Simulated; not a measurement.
# Ge2Li2Mg2Te2B, a composed functional: a self-consistent calculation at fixed positions

Program: an electronic-structure code (development build), plane waves with its own PAW datasets. The cell is a crystal's, with a point defect. It was generated, and needn't be a real material.

## Input

Lengths are in Å, energies in eV and positions fractional. Keys for the starting density, mixing and convergence are left out.

```yaml
crystal:
  lattice:
    - [-3.538128, -0.002391, 3.417545]
    - [3.353681, -0.108743, 3.233098]
    - [-0.106352, 6.79861, -0.111133]
  atoms:
    - { symbol: Ge, position: [0.035556, 0.016496, 0.999785] }
    - { symbol: Ge, position: [0.50889, 0.502121, 0.52079] }
    - { symbol: Li, position: [0.009092, 0.49027, 0.723598] }
    - { symbol: Li, position: [0.49736, 0.9995, 0.278978] }
    - { symbol: Mg, position: [0.011103, 0.053145, 0.520682] }
    - { symbol: Mg, position: [0.485636, 0.483229, 0.989275] }
    - { symbol: Te, position: [0.989524, 0.530735, 0.234852] }
    - { symbol: Te, position: [0.494042, 0.062849, 0.735184] }
    - { symbol: B, position: [0.126165, 0.130535, 0.753918] }
kpoints:
  mp_grid: { grid: [4, 4, 3], shift: [0.5, 0.0, 0.5] }
magnetization:
  spin_polarized: false
scf:
  occupations: { method: fermi_dirac }
  lower_state_search: "off"
hamiltonian:
  pseudopotentials: { kind: paw }
  xc: { exchange: rpw86, correlation: pbe }
basis:
  ecutwfc: 420
```

## Result

- Free energy: -27145.6268 eV per cell, -3016.1808 eV per atom (its zero depends on the PAW datasets)
- Energy extrapolated to zero smearing: -27145.5661 eV per cell
- Valence electrons: 89
- k-points at the start of the run: 24
- Spin: not polarised

Electrons near each atom are the smooth valence density's integral over a sphere (radii in Å: Ge 1.40, Li 1.40, Mg 1.40, Te 1.40, B 1.15). The spheres may overlap, only waves up to 11 Å⁻¹ are summed, and the values aren't ionic charges.

| Atom | Electrons |
|---|---|
| Ge 1 | 13.25 |
| Ge 2 | 12.94 |
| Li 3 | 3.25 |
| Li 4 | 2.61 |
| Mg 5 | 9.67 |
| Mg 6 | 9.04 |
| Te 7 | 14.15 |
| Te 8 | 14.65 |
| B 9 | 3.91 |

Long-wave Fourier components of the smooth valence density, as its integral over the cell times exp(-iG·r), in electrons:

| h k l | d, Å | Re | Im |
|---|---|---|---|
| 0 0 1 | 6.793 | -0.68 | 6.20 |
| 1 0 0 | 4.916 | 1.52 | -4.85 |
| 0 1 0 | 4.652 | 0.35 | -9.03 |
| 1 0 -1 | 3.987 | 5.51 | 14.9 |
| 1 0 1 | 3.978 | 11.1 | -21.1 |
| 0 1 -1 | 3.923 | -3.91 | -16.8 |
| 0 1 1 | 3.758 | 13.1 | 18.5 |
| 1 -1 0 | 3.441 | 13.8 | -6.50 |
| 0 0 2 | 3.397 | 8.94 | -7.46 |
| 1 1 0 | 3.320 | 10.3 | -2.48 |
| 1 -1 1 | 3.110 | 1.83 | 2.26 |
| 1 -1 -1 | 3.030 | -0.03 | -7.48 |
| 1 1 -1 | 3.024 | 0.72 | -1.50 |
| 1 1 1 | 2.943 | 0.50 | 4.50 |

This state isn't known to be the ground state.
